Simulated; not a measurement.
# Cu2CaS2, a composed functional: a self-consistent calculation at fixed positions

Program: an electronic-structure code (development build), plane waves with its own PAW datasets. The cell is strained, with displaced atoms. It was generated, and needn't be a real material.

## Input

Lengths are in Å, energies in eV and positions fractional. Keys for the starting density, mixing and convergence are left out.

```yaml
crystal:
  lattice:
    - [2.04234, 3.418813, -0.042891]
    - [-1.895619, 3.334103, -0.015575]
    - [-0.045224, -0.055885, 6.568481]
  atoms:
    - { symbol: Cu, position: [0.386101, 0.334167, 0.368602], spin: 1.0 }
    - { symbol: Cu, position: [0.65617, 0.66789, 0.632533], spin: 1.0 }
    - { symbol: Ca, position: [0.007518, 0.953448, 0.977579] }
    - { symbol: S, position: [0.322159, 0.346397, 0.726756] }
    - { symbol: S, position: [0.674368, 0.651781, 0.266032] }
kpoints:
  mp_grid: { grid: [3, 3, 2], shift: [0, 0, 0] }
magnetization:
  spin_polarized: true
scf:
  occupations: { method: gaussian, width: 0.0302 }
hamiltonian:
  pseudopotentials: { kind: paw }
  xc:
    exchange: pbe
    correlation: pbe
    exx: { coeff: 0.43, omega: 0.261 }
basis:
  ecutwfc: 420
```

## Result

The hybrid ran on the mesh above. Its free energy and density were then corrected to a 5×5×3 mesh, by adding the change that a PBE run showed between the two meshes.

- Free energy: -16876.9325 eV per cell, -3375.3865 eV per atom (its zero depends on the PAW datasets)
- Valence electrons: 60
- k-points at the start of the run: 10
- Spin: collinear, with every site's spin moment under 0.01 μB

Electrons near each atom are the smooth valence density's integral over a sphere (radii in Å: Cu 1.40, Ca 1.40, S 1.32). The spheres may overlap, only waves up to 11 Å⁻¹ are summed, and the values aren't ionic charges.

| Atom | Electrons |
|---|---|
| Cu 1 | 18.83 |
| Cu 2 | 18.78 |
| Ca 3 | 8.44 |
| S 4 | 5.58 |
| S 5 | 5.55 |

Long-wave Fourier components of the smooth valence density, as its integral over the cell times exp(-iG·r), in electrons:

| h k l | d, Å | Re | Im |
|---|---|---|---|
| 0 0 1 | 6.567 | -17.0 | 1.21 |
| 1 0 0 | 3.465 | -17.1 | 2.39 |
| 1 1 0 | 3.374 | -6.82 | 2.81 |
| 0 1 0 | 3.337 | -13.1 | 1.85 |
| 0 0 2 | 3.284 | -2.94 | 1.45 |
| 1 0 -1 | 3.090 | 30.3 | -4.85 |
| 1 0 1 | 3.039 | 7.60 | 1.12 |
| 1 1 -1 | 3.022 | -3.49 | 2.49 |
| 1 1 1 | 2.981 | 27.3 | -1.89 |
| 0 1 1 | 2.979 | 0.78 | 2.54 |
| 0 1 -1 | 2.972 | 30.1 | 0.84 |
| 1 0 -2 | 2.408 | -11.6 | 0.74 |
| 1 1 -2 | 2.373 | 30.4 | -3.55 |
| 1 0 2 | 2.360 | 25.7 | -1.82 |

This state isn't known to be the ground state.
